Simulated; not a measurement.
# VAgF3, a composed functional: a self-consistent calculation at fixed positions

Program: an electronic-structure code (development build), plane waves with its own PAW datasets. The cell is a known structure type with other elements put in, at an estimated volume. It was generated, and needn't be a real material.

## Input

Lengths are in Å, energies in eV and positions fractional. Keys for the starting density, mixing and convergence are left out.

```yaml
crystal:
  lattice:
    - [3.890044, 0.0, 0.0]
    - [0.0, 3.890044, 0.0]
    - [0.0, 0.0, 3.890044]
  atoms:
    - { symbol: V, position: [0.5, 0.5, 0.5], spin: 2.0 }
    - { symbol: Ag, position: [0.0, 0.0, 0.0] }
    - { symbol: F, position: [0.5, 0.5, 0.0] }
    - { symbol: F, position: [0.0, 0.5, 0.5] }
    - { symbol: F, position: [0.5, 0.0, 0.5] }
kpoints:
  mp_grid: { grid: [3, 3, 3], shift: [0, 0, 0] }
magnetization:
  spin_polarized: true
scf:
  occupations: { method: fermi_dirac, width: 0.1335 }
hamiltonian:
  pseudopotentials: { kind: paw }
  xc: { exchange: pbe, correlation: pbe, exx: { coeff: 0.284 } }
basis:
  ecutwfc: 420
```

## Result

The hybrid ran on the mesh above. Its free energy and density were then corrected to a 5×5×5 mesh, by adding the change that a PBE run showed between the two meshes.

- Free energy: -12932.2025 eV per cell, -2586.4405 eV per atom (its zero depends on the PAW datasets)
- Valence electrons: 53
- k-points at the start of the run: 4
- Spin: collinear
- Total spin moment of the cell: about 2.9 μB

Electrons near each atom are the smooth valence density's integral over a sphere (radii in Å: V 1.40, Ag 1.40, F 0.96). The spheres may overlap, only waves up to 11 Å⁻¹ are summed, and the values aren't ionic charges. The spin moments are the program's own, from other spheres that don't overlap.

| Atom | Electrons | Spin moment, μB |
|---|---|---|
| V 1 | 13.16 | 2.11 |
| Ag 2 | 17.73 | 0.00 |
| F 3 | 6.83 | 0.04 |
| F 4 | 6.83 | 0.04 |
| F 5 | 6.83 | 0.04 |

Long-wave Fourier components of the smooth valence density, as its integral over the cell times exp(-iG·r), in electrons:

| h k l | d, Å | Re | Im |
|---|---|---|---|
| 0 0 1 | 3.890 | -1.16 | 0.00 |
| 0 1 0 | 3.890 | -1.16 | 0.00 |
| 1 0 0 | 3.890 | -1.16 | 0.00 |
| 0 1 1 | 2.751 | 14.6 | 0.00 |
| 0 1 -1 | 2.751 | 14.6 | 0.00 |
| 1 0 1 | 2.751 | 14.6 | 0.00 |
| 1 0 -1 | 2.751 | 14.6 | 0.00 |
| 1 1 0 | 2.751 | 14.6 | 0.00 |
| 1 -1 0 | 2.751 | 14.6 | 0.00 |
| 1 1 1 | 2.246 | 16.7 | 0.00 |
| 1 1 -1 | 2.246 | 16.7 | 0.00 |
| 1 -1 1 | 2.246 | 16.7 | 0.00 |
| 1 -1 -1 | 2.246 | 16.7 | 0.00 |
| 0 0 2 | 1.945 | 25.6 | 0.00 |

This state isn't known to be the ground state.
